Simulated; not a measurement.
# Se6B2Tl2, r2SCAN: a self-consistent calculation at fixed positions

Program: an electronic-structure code (development build), plane waves with its own PAW datasets. The cell is strained, with displaced atoms. It was generated, and needn't be a real material.

## Input

Lengths are in Å, energies in eV and positions fractional. Keys for the starting density, mixing and convergence are left out.

```yaml
crystal:
  lattice:
    - [-3.05808, -0.02276, 6.628823]
    - [6.322463, 0.067526, -0.133897]
    - [1.698495, 6.050533, 3.255383]
  atoms:
    - { symbol: Se, position: [0.084711, 0.10414, 0.862662] }
    - { symbol: Se, position: [0.94783, 0.462299, 0.131479] }
    - { symbol: B, position: [0.715719, 0.795253, 0.045878] }
    - { symbol: B, position: [0.769026, 0.349533, 0.958231] }
    - { symbol: Se, position: [0.512555, 0.953343, 0.10178] }
    - { symbol: Se, position: [0.618299, 0.565071, 0.89389] }
    - { symbol: Se, position: [0.695695, 0.581214, 0.336508] }
    - { symbol: Se, position: [0.026929, 0.417636, 0.656816] }
    - { symbol: Tl, position: [0.118539, 0.086063, 0.351259] }
    - { symbol: Tl, position: [0.470267, 0.935135, 0.65172] }
kpoints:
  mp_grid: { grid: [3, 4, 3], shift: [0.5, 0.0, 0.0] }
magnetization:
  spin_polarized: false
scf:
  occupations: { method: fermi_dirac }
  lower_state_search: "off"
hamiltonian:
  pseudopotentials: { kind: paw }
  xc: r2scan
basis:
  ecutwfc: 500
```

## Result

- Free energy: -56101.7057 eV per cell, -5610.1706 eV per atom (its zero depends on the PAW datasets)
- Energy extrapolated to zero smearing: -56101.7051 eV per cell
- Valence electrons: 128
- k-points at the start of the run: 19
- Spin: not polarised

Electrons near each atom are the smooth valence density's integral over a sphere (radii in Å: Se 1.40, B 1.15, Tl 1.40). The spheres may overlap, only waves up to 11 Å⁻¹ are summed, and the values aren't ionic charges.

| Atom | Electrons |
|---|---|
| Se 1 | 14.99 |
| Se 2 | 15.02 |
| B 3 | 2.82 |
| B 4 | 2.79 |
| Se 5 | 15.17 |
| Se 6 | 15.18 |
| Se 7 | 15.02 |
| Se 8 | 15.02 |
| Tl 9 | 11.12 |
| Tl 10 | 11.12 |

Long-wave Fourier components of the smooth valence density, as its integral over the cell times exp(-iG·r), in electrons:

| h k l | d, Å | Re | Im |
|---|---|---|---|
| 0 0 1 | 6.027 | 18.5 | 0.42 |
| 1 0 1 | 5.772 | 6.20 | 13.7 |
| 1 0 0 | 5.756 | 7.38 | 14.5 |
| 1 -1 0 | 5.708 | -0.12 | 0.76 |
| 0 1 1 | 5.183 | 8.29 | 4.06 |
| 0 1 0 | 5.100 | -8.52 | -3.09 |
| 1 -1 -1 | 4.183 | 13.1 | -1.53 |
| 1 -1 1 | 4.108 | -13.2 | 2.52 |
| 1 1 1 | 3.588 | -0.10 | -0.91 |
| 2 -1 0 | 3.465 | 13.8 | 8.79 |
| 2 -1 1 | 3.446 | -13.5 | -9.91 |
| 1 0 2 | 3.432 | -15.0 | 3.56 |
| 1 0 -1 | 3.422 | -16.6 | 4.50 |
| 0 1 2 | 3.314 | 4.76 | 1.77 |

This state isn't known to be the ground state.
